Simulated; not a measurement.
# Pd2Eu, r2SCAN: a self-consistent calculation at fixed positions

Program: an electronic-structure code (development build), plane waves with its own PAW datasets. The cell matches entry 1542018 of the Crystallography Open Database, at 1.050 times its volume per atom.

## Input

Lengths are in Å, energies in eV and positions fractional. Keys for the starting density, mixing and convergence are left out.

```yaml
crystal:
  lattice:
    - [-2.12459451, 2.12459451, 4.95044242]
    - [2.12459451, -2.12459451, 4.95044242]
    - [2.12459451, 2.12459451, -4.95044242]
  atoms:
    - { symbol: Pd, position: [0.75, 0.25, 0.5] }
    - { symbol: Pd, position: [0.25, 0.75, 0.5] }
    - { symbol: Eu, position: [0.0, 0.0, 0.0] }
kpoints:
  mp_grid: { grid: [5, 5, 6], shift: [0.5, 0.5, 0.0] }
magnetization:
  spin_polarized: true
scf:
  occupations: { method: fermi_dirac }
hamiltonian:
  pseudopotentials: { kind: paw }
  xc: r2scan
basis:
  ecutwfc: 500
```

## Result

- Free energy: -22752.1065 eV per cell, -7584.0355 eV per atom (its zero depends on the PAW datasets)
- Energy extrapolated to zero smearing: -22752.0462 eV per cell
- Valence electrons: 53
- k-points at the start of the run: 48
- Spin: collinear
- Total spin moment of the cell: about 6.9 μB

Electrons near each atom are the smooth valence density's integral over a sphere (radii in Å: Pd 1.40, Eu 1.40). The spheres may overlap, only waves up to 11 Å⁻¹ are summed, and the values aren't ionic charges. The spin moments are the program's own, from other spheres that don't overlap.

| Atom | Electrons | Spin moment, μB |
|---|---|---|
| Pd 1 | 17.09 | -0.06 |
| Pd 2 | 17.09 | -0.06 |
| Eu 3 | 14.69 | 6.82 |

Long-wave Fourier components of the smooth valence density, as its integral over the cell times exp(-iG·r), in electrons:

| h k l | d, Å | Re | Im |
|---|---|---|---|
| 1 1 -1 | 4.950 | -17.4 | 0.00 |
| 0 1 0 | 3.905 | 11.7 | 0.00 |
| 0 1 -1 | 3.905 | 11.7 | 0.00 |
| 1 0 0 | 3.905 | 11.7 | 0.00 |
| 1 0 -1 | 3.905 | 11.7 | 0.00 |
| 0 0 1 | 3.005 | -13.6 | 0.00 |
| 1 -1 0 | 3.005 | -13.6 | 0.00 |
| 1 2 -2 | 2.607 | 8.52 | 0.00 |
| 1 2 -1 | 2.607 | 8.53 | 0.00 |
| 2 1 -1 | 2.607 | 8.53 | 0.00 |
| 2 1 -2 | 2.607 | 8.52 | 0.00 |
| 0 2 -1 | 2.568 | 28.7 | 0.00 |
| 1 1 0 | 2.568 | 28.7 | 0.00 |
| 1 1 -2 | 2.568 | 28.7 | 0.00 |

This state isn't known to be the ground state.
